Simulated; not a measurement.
# Pd2In8Ca2, r2SCAN: a self-consistent calculation at fixed positions

Program: an electronic-structure code (development build), plane waves with its own PAW datasets. The cell is a known structure type with other elements put in, at an estimated volume. It was generated, and needn't be a real material.

## Input

Lengths are in Å, energies in eV and positions fractional. Keys for the starting density, mixing and convergence are left out.

```yaml
crystal:
  lattice:
    - [4.39331, 0.0, 0.0]
    - [2.196655, -8.260041, 0.0]
    - [0.0, 0.0, -7.281254]
  atoms:
    - { symbol: Pd, position: [0.776, 0.448, 0.75] }
    - { symbol: Pd, position: [0.224, 0.552, 0.25] }
    - { symbol: In, position: [0.927, 0.146, 0.75] }
    - { symbol: In, position: [0.073, 0.854, 0.25] }
    - { symbol: In, position: [0.5, 0.0, 0.0] }
    - { symbol: In, position: [0.5, 0.0, 0.5] }
    - { symbol: Ca, position: [0.118, 0.764, 0.75] }
    - { symbol: Ca, position: [0.882, 0.236, 0.25] }
    - { symbol: In, position: [0.3154, 0.3692, 0.953] }
    - { symbol: In, position: [0.6846, 0.6308, 0.453] }
    - { symbol: In, position: [0.6846, 0.6308, 0.047] }
    - { symbol: In, position: [0.3154, 0.3692, 0.547] }
kpoints:
  mp_grid: { grid: [4, 2, 3], shift: [0.0, 0.0, 0.0] }
magnetization:
  spin_polarized: false
scf:
  occupations: { method: fermi_dirac }
  lower_state_search: "off"
hamiltonian:
  pseudopotentials: { kind: paw }
  xc: r2scan
basis:
  ecutwfc: 500
```

## Result

- Free energy: -62515.2452 eV per cell, -5209.6038 eV per atom (its zero depends on the PAW datasets)
- Energy extrapolated to zero smearing: -62515.1734 eV per cell
- Valence electrons: 160
- k-points at the start of the run: 12
- Spin: not polarised

Electrons near each atom are the smooth valence density's integral over a sphere (radii in Å: Pd 1.40, In 1.40, Ca 1.40). The spheres may overlap, only waves up to 11 Å⁻¹ are summed, and the values aren't ionic charges.

| Atom | Electrons |
|---|---|
| Pd 1 | 17.61 |
| Pd 2 | 17.61 |
| In 3 | 11.59 |
| In 4 | 11.59 |
| In 5 | 11.48 |
| In 6 | 11.48 |
| Ca 7 | 8.43 |
| Ca 8 | 8.43 |
| In 9 | 11.62 |
| In 10 | 11.62 |
| In 11 | 11.62 |
| In 12 | 11.62 |

Long-wave Fourier components of the smooth valence density, as its integral over the cell times exp(-iG·r), in electrons:

| h k l | d, Å | Re | Im |
|---|---|---|---|
| 0 1 0 | 8.260 | -24.6 | 0.00 |
| 0 1 1 | 5.462 | 20.4 | 0.00 |
| 0 1 -1 | 5.462 | -20.4 | 0.00 |
| 1 0 0 | 4.246 | -2.33 | 0.00 |
| 1 1 0 | 4.246 | -2.32 | 0.00 |
| 0 2 0 | 4.130 | 20.2 | 0.00 |
| 1 0 1 | 3.668 | -16.2 | 0.00 |
| 1 0 -1 | 3.668 | 16.2 | 0.00 |
| 1 1 1 | 3.668 | 16.2 | 0.00 |
| 1 1 -1 | 3.668 | -16.2 | 0.00 |
| 0 0 2 | 3.641 | -10.4 | 0.00 |
| 0 2 1 | 3.592 | -11.6 | 0.00 |
| 0 2 -1 | 3.592 | 11.6 | 0.00 |
| 1 2 0 | 3.434 | -1.24 | 0.00 |

This state isn't known to be the ground state.
